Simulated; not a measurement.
# P8Pd8Sr4, PBE: a self-consistent calculation at fixed positions

Program: an electronic-structure code (development build), plane waves with its own PAW datasets. The cell is a slab in vacuum. It was generated, and needn't be a real material.

## Input

Lengths are in Å, energies in eV and positions fractional. Keys for the starting density, mixing and convergence are left out.

```yaml
crystal:
  lattice:
    - [4.069949, 0.0, 0.0]
    - [2.020708, -5.146942, 0.0]
    - [0.0, 0.0, 25.075109]
  atoms:
    - { symbol: P, position: [0.356495, 0.242845, 0.005168] }
    - { symbol: P, position: [0.246912, 0.57181, 0.1636] }
    - { symbol: P, position: [0.05406, 0.859792, 0.297312] }
    - { symbol: P, position: [0.953014, 0.180321, 0.454033] }
    - { symbol: P, position: [0.547699, 0.888248, 0.047903] }
    - { symbol: P, position: [0.42178, 0.184903, 0.18003] }
    - { symbol: P, position: [0.283896, 0.467131, 0.340646] }
    - { symbol: P, position: [0.068478, 0.810478, 0.49363] }
    - { symbol: Pd, position: [0.604563, 0.851268, 0.135547] }
    - { symbol: Pd, position: [0.453377, 0.113325, 0.292311] }
    - { symbol: Pd, position: [0.256574, 0.389682, 0.438244] }
    - { symbol: Pd, position: [0.130528, 0.782162, 0.579016] }
    - { symbol: Pd, position: [0.173503, 0.61256, 0.059129] }
    - { symbol: Pd, position: [0.929658, 0.998002, 0.21438] }
    - { symbol: Pd, position: [0.915799, 0.2697, 0.355856] }
    - { symbol: Pd, position: [0.682812, 0.542207, 0.508156] }
    - { symbol: Sr, position: [0.825491, 0.233588, 0.099631] }
    - { symbol: Sr, position: [0.737182, 0.499017, 0.255666] }
    - { symbol: Sr, position: [0.558546, 0.837958, 0.402246] }
    - { symbol: Sr, position: [0.462423, 0.158541, 0.545017] }
kpoints:
  mp_grid: { grid: [5, 4, 1], shift: [0.5, 0.0, 0.0] }
magnetization:
  spin_polarized: false
scf:
  occupations: { method: fermi_dirac }
  lower_state_search: "off"
hamiltonian:
  pseudopotentials: { kind: paw }
  xc: pbe
basis:
  ecutwfc: 420
```

## Result

- Free energy: -76011.4443 eV per cell, -3800.5722 eV per atom (its zero depends on the PAW datasets)
- Energy extrapolated to zero smearing: -76011.3288 eV per cell
- Valence electrons: 224
- k-points at the start of the run: 11
- Spin: not polarised

Electrons near each atom are the smooth valence density's integral over a sphere (radii in Å: P 1.39, Pd 1.40, Sr 1.40). The spheres may overlap, only waves up to 11 Å⁻¹ are summed, and the values aren't ionic charges.

| Atom | Electrons |
|---|---|
| P 1 | 4.56 |
| P 2 | 4.95 |
| P 3 | 5.13 |
| P 4 | 5.68 |
| P 5 | 4.99 |
| P 6 | 5.89 |
| P 7 | 5.41 |
| P 8 | 5.26 |
| Pd 9 | 17.96 |
| Pd 10 | 17.82 |
| Pd 11 | 17.88 |
| Pd 12 | 17.43 |
| Pd 13 | 17.45 |
| Pd 14 | 17.91 |
| Pd 15 | 17.82 |
| Pd 16 | 17.59 |
| Sr 17 | 8.35 |
| Sr 18 | 8.35 |
| Sr 19 | 8.25 |
| Sr 20 | 8.25 |

Long-wave Fourier components of the smooth valence density, as its integral over the cell times exp(-iG·r), in electrons:

| h k l | d, Å | Re | Im |
|---|---|---|---|
| 0 0 1 | 25.075 | -42.8 | -105 |
| 0 0 2 | 12.538 | 25.9 | -20.3 |
| 0 0 3 | 8.358 | -20.7 | -8.75 |
| 0 0 4 | 6.269 | 4.64 | -30.4 |
| 0 1 0 | 5.147 | 2.88 | -1.62 |
| 0 1 1 | 5.042 | -4.85 | -1.89 |
| 0 1 -1 | 5.042 | 32.2 | 28.8 |
| 0 0 5 | 5.015 | -9.52 | 2.43 |
| 0 1 2 | 4.761 | 5.77 | 2.67 |
| 0 1 -2 | 4.761 | -79.2 | 29.0 |
| 0 1 3 | 4.383 | -5.45 | 7.23 |
| 0 1 -3 | 4.383 | 6.46 | -46.8 |
| 0 0 6 | 4.179 | -11.2 | -8.25 |
| 0 1 4 | 3.978 | -1.20 | -2.32 |

This state isn't known to be the ground state.
